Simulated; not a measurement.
# Si2Re, r2SCAN0: a self-consistent calculation at fixed positions

Program: an electronic-structure code (development build), plane waves with its own PAW datasets. The cell matches entry 1534882 of the Crystallography Open Database, at 0.980 times its volume per atom.

## Input

Lengths are in Å, energies in eV and positions fractional. Keys for the starting density, mixing and convergence are left out.

```yaml
crystal:
  lattice:
    - [0.0, 3.123272, 0.0]
    - [3.107378, 0.0, 0.0]
    - [1.553689, 1.561636, -3.813194]
  atoms:
    - { symbol: Si, position: [0.339, 0.339, 0.322] }
    - { symbol: Si, position: [0.661, 0.661, 0.678] }
    - { symbol: Re, position: [0.0, 0.0, 0.0], spin: 2.0 }
kpoints:
  mp_grid: { grid: [6, 6, 5], shift: [0, 0, 0] }
magnetization:
  spin_polarized: true
scf:
  occupations: { method: gaussian, width: 0.1023 }
hamiltonian:
  pseudopotentials: { kind: paw }
  xc: r2scan0
basis:
  ecutwfc: 500
```

## Result

- Free energy: -12154.9640 eV per cell, -4051.6547 eV per atom (its zero depends on the PAW datasets)
- Energy extrapolated to zero smearing: -12154.9640 eV per cell
- Valence electrons: 23
- k-points at the start of the run: 92
- Spin: collinear, with every site's spin moment under 0.01 μB

Electrons near each atom are the smooth valence density's integral over a sphere (radii in Å: Si 1.40, Re 1.40). The spheres may overlap, only waves up to 11 Å⁻¹ are summed, and the values aren't ionic charges.

| Atom | Electrons |
|---|---|
| Si 1 | 4.13 |
| Si 2 | 4.13 |
| Re 3 | 14.25 |

Long-wave Fourier components of the smooth valence density, as its integral over the cell times exp(-iG·r), in electrons:

| h k l | d, Å | Re | Im |
|---|---|---|---|
| 0 0 1 | 3.813 | 8.65 | 0.00 |
| 1 0 0 | 2.890 | 6.96 | 0.00 |
| 1 0 1 | 2.890 | 6.96 | 0.00 |
| 0 1 0 | 2.878 | 6.94 | 0.00 |
| 0 1 1 | 2.878 | 6.93 | 0.00 |
| 1 1 1 | 2.203 | 5.80 | 0.00 |
| 1 -1 0 | 2.203 | 5.79 | 0.00 |
| 1 0 2 | 1.972 | 4.28 | 0.00 |
| 1 0 -1 | 1.972 | 4.28 | 0.00 |
| 0 1 2 | 1.968 | 4.26 | 0.00 |
| 0 1 -1 | 1.968 | 4.26 | 0.00 |
| 1 1 0 | 1.907 | 4.11 | 0.00 |
| 1 1 2 | 1.907 | 4.11 | 0.00 |
| 1 -1 1 | 1.907 | 4.11 | 0.00 |

This state isn't known to be the ground state.
